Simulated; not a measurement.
# Ba2Y2Ag2Te6, a composed functional: a self-consistent calculation at fixed positions

Program: an electronic-structure code (development build), plane waves with its own PAW datasets. The cell matches entry 1509226 of the Crystallography Open Database, at 1.002 times its volume per atom.

## Input

Lengths are in Å, energies in eV and positions fractional. Keys for the starting density, mixing and convergence are left out.

```yaml
crystal:
  lattice:
    - [4.480705, 0.0, 0.0]
    - [2.240352, -7.433648, 0.0]
    - [0.0, 0.0, -11.34462]
  atoms:
    - { symbol: Ba, position: [0.75483, 0.49034, 0.75] }
    - { symbol: Ba, position: [0.24517, 0.50966, 0.25] }
    - { symbol: "Y", position: [0.0, 0.0, 0.0] }
    - { symbol: "Y", position: [0.0, 0.0, 0.5] }
    - { symbol: Ag, position: [0.46833, 0.06334, 0.75] }
    - { symbol: Ag, position: [0.53167, 0.93666, 0.25] }
    - { symbol: Te, position: [0.36053, 0.27894, 0.94967] }
    - { symbol: Te, position: [0.63947, 0.72106, 0.44967] }
    - { symbol: Te, position: [0.63947, 0.72106, 0.05033] }
    - { symbol: Te, position: [0.36053, 0.27894, 0.55033] }
    - { symbol: Te, position: [0.07954, 0.84092, 0.75] }
    - { symbol: Te, position: [0.92046, 0.15908, 0.25] }
kpoints:
  mp_grid: { grid: [4, 3, 2], shift: [0.0, 0.5, 0.0] }
magnetization:
  spin_polarized: false
scf:
  occupations: { method: fermi_dirac, width: 0.0346 }
  lower_state_search: "off"
hamiltonian:
  pseudopotentials: { kind: paw }
  xc: { exchange: { slater: 0.74, b88: 0.26 }, correlation: pbe }
basis:
  ecutwfc: 420
```

## Result

- Free energy: -74954.5337 eV per cell, -6246.2111 eV per atom (its zero depends on the PAW datasets)
- Energy extrapolated to zero smearing: -74954.5337 eV per cell
- Valence electrons: 176
- k-points at the start of the run: 14
- Spin: not polarised

Electrons near each atom are the smooth valence density's integral over a sphere (radii in Å: Ba 1.40, Y 1.40, Ag 1.40, Te 1.40). The spheres may overlap, only waves up to 11 Å⁻¹ are summed, and the values aren't ionic charges.

| Atom | Electrons |
|---|---|
| Ba 1 | 7.32 |
| Ba 2 | 7.32 |
| Y 3 | 8.76 |
| Y 4 | 8.76 |
| Ag 5 | 18.09 |
| Ag 6 | 18.09 |
| Te 7 | 14.16 |
| Te 8 | 14.16 |
| Te 9 | 14.16 |
| Te 10 | 14.16 |
| Te 11 | 14.21 |
| Te 12 | 14.21 |

Long-wave Fourier components of the smooth valence density, as its integral over the cell times exp(-iG·r), in electrons:

| h k l | d, Å | Re | Im |
|---|---|---|---|
| 0 1 0 | 7.434 | 40.4 | 0.00 |
| 0 1 1 | 6.218 | 7.78 | 0.00 |
| 0 1 -1 | 6.218 | -7.78 | 0.00 |
| 0 0 2 | 5.672 | -13.8 | 0.00 |
| 0 1 2 | 4.509 | -22.9 | 0.00 |
| 0 1 -2 | 4.509 | -22.9 | 0.00 |
| 1 0 0 | 4.290 | -25.1 | 0.00 |
| 1 1 0 | 4.290 | -25.1 | 0.00 |
| 1 0 1 | 4.013 | 17.9 | 0.00 |
| 1 0 -1 | 4.013 | -17.9 | 0.00 |
| 1 1 1 | 4.013 | -17.9 | 0.00 |
| 1 1 -1 | 4.013 | 17.9 | 0.00 |
| 0 2 0 | 3.717 | -8.44 | 0.00 |
| 0 2 1 | 3.532 | -5.36 | 0.00 |

This state isn't known to be the ground state.
